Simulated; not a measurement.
# Ba6Pb2O2, a composed functional: a self-consistent calculation at fixed positions

Program: an electronic-structure code (development build), plane waves with its own PAW datasets. The cell is a known structure type with other elements put in, then strained and with its atoms displaced. It was generated, and needn't be a real material.

## Input

Lengths are in Å, energies in eV and positions fractional. Keys for the starting density, mixing and convergence are left out.

```yaml
crystal:
  lattice:
    - [-0.074524, 8.043594, 0.238114]
    - [7.720212, -0.074524, 0.009249]
    - [3.816304, 3.816155, -5.518409]
  atoms:
    - { symbol: Ba, position: [0.27624, 0.198854, 0.457412] }
    - { symbol: Ba, position: [0.753593, 0.758254, 0.488155] }
    - { symbol: Ba, position: [0.311607, 0.295355, 0.955015] }
    - { symbol: Ba, position: [0.230908, 0.724257, 0.038311] }
    - { symbol: Ba, position: [0.742802, 0.682834, 0.028055] }
    - { symbol: Ba, position: [0.798169, 0.243888, 0.97467] }
    - { symbol: Pb, position: [0.216707, 0.795031, 0.481506] }
    - { symbol: Pb, position: [0.77436, 0.249315, 0.490843] }
    - { symbol: O, position: [0.03731, 0.012468, 0.939575] }
    - { symbol: O, position: [0.510831, 0.509957, 0.048557] }
kpoints:
  mp_grid: { grid: [3, 3, 3], shift: [0.5, 0.0, 0.5] }
magnetization:
  spin_polarized: false
scf:
  occupations: { method: fermi_dirac }
  lower_state_search: "off"
hamiltonian:
  pseudopotentials: { kind: paw }
  xc: { exchange: { slater: 0.11, pbe: 0.89 }, correlation: vwn5 }
basis:
  ecutwfc: 420
```

## Result

- Free energy: -61005.1180 eV per cell, -6100.5118 eV per atom (its zero depends on the PAW datasets)
- Energy extrapolated to zero smearing: -61005.0840 eV per cell
- Valence electrons: 100
- k-points at the start of the run: 14
- Spin: not polarised

Electrons near each atom are the smooth valence density's integral over a sphere (radii in Å: Ba 1.40, Pb 1.40, O 0.95). The spheres may overlap, only waves up to 11 Å⁻¹ are summed, and the values aren't ionic charges.

| Atom | Electrons |
|---|---|
| Ba 1 | 7.48 |
| Ba 2 | 7.38 |
| Ba 3 | 7.39 |
| Ba 4 | 7.39 |
| Ba 5 | 7.55 |
| Ba 6 | 7.39 |
| Pb 7 | 12.17 |
| Pb 8 | 12.10 |
| O 9 | 5.56 |
| O 10 | 5.71 |

Long-wave Fourier components of the smooth valence density, as its integral over the cell times exp(-iG·r), in electrons:

| h k l | d, Å | Re | Im |
|---|---|---|---|
| 1 0 0 | 6.732 | 3.26 | -0.48 |
| 0 1 0 | 6.378 | 0.14 | -0.65 |
| 1 0 1 | 6.364 | -4.68 | 2.44 |
| 0 1 1 | 6.359 | -6.39 | 2.77 |
| 0 0 1 | 5.635 | 0.92 | -3.86 |
| 1 -1 0 | 5.619 | 2.50 | -8.35 |
| 1 1 1 | 5.513 | 1.54 | 1.55 |
| 1 -1 -1 | 4.059 | 19.7 | 2.68 |
| 1 1 0 | 4.028 | 20.7 | -3.98 |
| 2 0 1 | 4.016 | 18.7 | 4.82 |
| 1 -1 1 | 3.903 | 17.0 | 5.19 |
| 0 2 1 | 3.860 | 17.3 | -4.01 |
| 1 1 2 | 3.858 | 18.5 | -4.37 |
| 1 0 -1 | 3.483 | -2.05 | -3.58 |

This state isn't known to be the ground state.
